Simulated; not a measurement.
# In2Se4Ag2, a composed functional: a self-consistent calculation at fixed positions

Program: an electronic-structure code (development build), plane waves with its own PAW datasets. The cell is a known structure type with other elements put in, then strained and with its atoms displaced. It was generated, and needn't be a real material.

## Input

Lengths are in Å, energies in eV and positions fractional. Keys for the starting density, mixing and convergence are left out.

```yaml
crystal:
  lattice:
    - [-0.106271, 5.937078, -0.039404]
    - [6.167109, -0.106271, 0.054538]
    - [2.977151, 2.95389, -6.014518]
  atoms:
    - { symbol: In, position: [0.4945, 0.501592, 0.986031] }
    - { symbol: In, position: [0.258356, 0.756691, 0.487947] }
    - { symbol: Se, position: [0.356917, 0.402541, 0.783739] }
    - { symbol: Se, position: [0.62601, 0.172241, 0.22096] }
    - { symbol: Se, position: [0.887287, 0.888631, 0.742223] }
    - { symbol: Se, position: [0.130557, 0.631781, 0.262149] }
    - { symbol: Ag, position: [0.960377, 0.957944, 0.015014] }
    - { symbol: Ag, position: [0.751737, 0.217634, 0.507113] }
kpoints:
  mp_grid: { grid: [4, 3, 3], shift: [0.0, 0.0, 0.0] }
magnetization:
  spin_polarized: false
scf:
  occupations: { method: gaussian, width: 0.0283 }
  lower_state_search: "off"
hamiltonian:
  pseudopotentials: { kind: paw }
  xc: { exchange: r2scan, correlation: pbesol }
basis:
  ecutwfc: 500
```

## Result

- Free energy: -48405.9642 eV per cell, -6050.7455 eV per atom (its zero depends on the PAW datasets)
- Energy extrapolated to zero smearing: -48405.9642 eV per cell
- Valence electrons: 128
- k-points at the start of the run: 19
- Spin: not polarised

Electrons near each atom are the smooth valence density's integral over a sphere (radii in Å: In 1.40, Se 1.40, Ag 1.40). The spheres may overlap, only waves up to 11 Å⁻¹ are summed, and the values aren't ionic charges.

| Atom | Electrons |
|---|---|
| In 1 | 11.68 |
| In 2 | 11.42 |
| Se 3 | 15.29 |
| Se 4 | 15.16 |
| Se 5 | 15.25 |
| Se 6 | 15.18 |
| Ag 7 | 18.07 |
| Ag 8 | 18.03 |

Long-wave Fourier components of the smooth valence density, as the integral over the cell of the density times exp(-iG·r), in electrons:

| h k l | d, Å | Re | Im |
|---|---|---|---|
| 0 0 1 | 6.021 | 3.79 | -0.75 |
| 0 1 0 | 5.526 | 5.55 | -2.34 |
| 0 1 1 | 5.448 | -0.54 | 5.08 |
| 1 0 1 | 5.350 | 1.04 | -2.64 |
| 1 0 0 | 5.296 | 6.74 | 7.56 |
| 1 -1 0 | 4.351 | 0.35 | 3.53 |
| 1 1 1 | 4.202 | -0.90 | 6.60 |
| 1 -1 1 | 3.563 | 38.3 | 43.5 |
| 1 -1 -1 | 3.491 | 51.9 | -48.6 |
| 1 1 0 | 3.451 | 49.4 | 55.6 |
| 1 1 2 | 3.441 | 35.0 | -37.7 |
| 0 1 -1 | 3.391 | 2.01 | 4.40 |
| 1 0 2 | 3.344 | 14.2 | 6.36 |
| 0 1 2 | 3.337 | 7.25 | -14.0 |

This state isn't known to be the ground state.
